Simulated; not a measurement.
# Cu2ZnSnS4, r2SCAN: a self-consistent calculation at fixed positions

Program: an electronic-structure code (development build), plane waves with its own PAW datasets. The cell matches entry 4328658 of the Crystallography Open Database, at 1.021 times its volume per atom.

## Input

Lengths are in Å, energies in eV and positions fractional. Keys for the starting density, mixing and convergence are left out.

```yaml
crystal:
  lattice:
    - [-2.73638923, 2.73638923, 5.46331173]
    - [2.73638923, -2.73638923, 5.46331173]
    - [2.73638923, 2.73638923, -5.46331173]
  atoms:
    - { symbol: Cu, position: [0.0, 0.0, 0.0] }
    - { symbol: Cu, position: [0.75, 0.25, 0.5] }
    - { symbol: Zn, position: [0.25, 0.75, 0.5] }
    - { symbol: Sn, position: [0.5, 0.5, 0.0] }
    - { symbol: S, position: [0.37161, 0.88441, 0.9996] }
    - { symbol: S, position: [0.11559, 0.11519, 0.4872] }
    - { symbol: S, position: [0.88481, 0.37201, 0.0004] }
    - { symbol: S, position: [0.62799, 0.62839, 0.5128] }
kpoints:
  mp_grid: { grid: [4, 4, 5], shift: [0.0, 0.0, 0.0] }
magnetization:
  spin_polarized: true
scf:
  occupations: { method: gaussian, width: 0.0679 }
hamiltonian:
  pseudopotentials: { kind: paw }
  xc: r2scan
basis:
  ecutwfc: 500
```

## Result

- Free energy: -26254.5762 eV per cell, -3281.8220 eV per atom (its zero depends on the PAW datasets)
- Energy extrapolated to zero smearing: -26254.5762 eV per cell
- Valence electrons: 88
- k-points at the start of the run: 42
- Spin: collinear, with every site's spin moment under 0.01 μB

Electrons near each atom are the smooth valence density's integral over a sphere (radii in Å: Cu 1.40, Zn 1.40, Sn 1.40, S 1.32). The spheres may overlap, only waves up to 11 Å⁻¹ are summed, and the values aren't ionic charges.

| Atom | Electrons |
|---|---|
| Cu 1 | 18.66 |
| Cu 2 | 18.66 |
| Zn 3 | 11.45 |
| Sn 4 | 12.34 |
| S 5 | 5.45 |
| S 6 | 5.45 |
| S 7 | 5.45 |
| S 8 | 5.45 |

Long-wave Fourier components of the smooth valence density, as its integral over the cell times exp(-iG·r), in electrons:

| h k l | d, Å | Re | Im |
|---|---|---|---|
| 1 1 -1 | 5.463 | 0.14 | 0.00 |
| 0 1 0 | 4.893 | 6.61 | -6.78 |
| 0 1 -1 | 4.893 | 6.61 | 6.78 |
| 1 0 0 | 4.893 | 6.61 | 6.78 |
| 1 0 -1 | 4.893 | 6.61 | -6.78 |
| 0 0 1 | 3.870 | 0.18 | 0.00 |
| 1 -1 0 | 3.870 | 0.18 | 0.00 |
| 0 2 -1 | 3.158 | 46.9 | 11.4 |
| 1 1 0 | 3.158 | 46.9 | -11.4 |
| 1 1 -2 | 3.158 | 46.9 | -11.4 |
| 2 0 -1 | 3.158 | 46.9 | 11.4 |
| 1 2 -2 | 3.032 | 6.29 | -6.24 |
| 1 2 -1 | 3.032 | 6.29 | 6.24 |
| 2 1 -2 | 3.032 | 6.29 | 6.24 |

This state isn't known to be the ground state.
